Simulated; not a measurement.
# Al2HgSe4, PBE: a self-consistent calculation at fixed positions

Program: an electronic-structure code (development build), plane waves with its own PAW datasets. The cell matches entry 1537368 of the Crystallography Open Database, at 0.984 times its volume per atom.

## Input

Lengths are in Å, energies in eV and positions fractional. Keys for the starting density, mixing and convergence are left out.

```yaml
crystal:
  lattice:
    - [0.0, 5.677353, 0.0]
    - [5.677353, 0.0, 0.0]
    - [2.838677, 2.838677, -5.341168]
  atoms:
    - { symbol: Al, position: [0.75, 0.25, 0.5] }
    - { symbol: Hg, position: [0.0, 0.0, 0.0] }
    - { symbol: Se, position: [0.403, 0.413, 0.724] }
    - { symbol: Se, position: [0.587, 0.127, 0.276] }
    - { symbol: Se, position: [0.873, 0.863, 0.724] }
    - { symbol: Se, position: [0.137, 0.597, 0.276] }
    - { symbol: Al, position: [0.5, 0.5, 0.0] }
kpoints:
  mp_grid: { grid: [4, 4, 4], shift: [0.0, 0.0, 0.5] }
magnetization:
  spin_polarized: false
scf:
  occupations: { method: gaussian, width: 0.2505 }
  lower_state_search: "off"
hamiltonian:
  pseudopotentials: { kind: paw }
  xc: pbe
basis:
  ecutwfc: 420
```

## Result

- Free energy: -36769.4203 eV per cell, -5252.7743 eV per atom (its zero depends on the PAW datasets)
- Energy extrapolated to zero smearing: -36769.4203 eV per cell
- Valence electrons: 90
- k-points at the start of the run: 12
- Spin: not polarised

Electrons near each atom are the smooth valence density's integral over a sphere (radii in Å: Al 1.40, Hg 1.40, Se 1.40). The spheres may overlap, only waves up to 11 Å⁻¹ are summed, and the values aren't ionic charges.

| Atom | Electrons |
|---|---|
| Al 1 | 2.33 |
| Hg 2 | 18.66 |
| Se 3 | 15.17 |
| Se 4 | 15.17 |
| Se 5 | 15.17 |
| Se 6 | 15.17 |
| Al 7 | 2.41 |

Long-wave Fourier components of the smooth valence density, as its integral over the cell times exp(-iG·r), in electrons:

| h k l | d, Å | Re | Im |
|---|---|---|---|
| 0 0 1 | 5.341 | 7.83 | 0.00 |
| 0 1 0 | 5.013 | 10.6 | -0.23 |
| 0 1 1 | 5.013 | 10.6 | 0.23 |
| 1 0 0 | 5.013 | 10.6 | 0.23 |
| 1 0 1 | 5.013 | 10.6 | -0.23 |
| 1 1 1 | 4.014 | 15.8 | 0.00 |
| 1 -1 0 | 4.014 | 15.8 | 0.00 |
| 1 1 0 | 3.209 | 14.3 | 44.2 |
| 1 1 2 | 3.209 | 14.3 | -44.2 |
| 1 -1 1 | 3.209 | 14.3 | 44.2 |
| 1 -1 -1 | 3.209 | 14.3 | -44.2 |
| 0 1 -1 | 3.017 | 16.8 | 1.04 |
| 1 0 -1 | 3.017 | 16.8 | -1.04 |
| 0 1 2 | 3.017 | 16.8 | -1.04 |

This state isn't known to be the ground state.
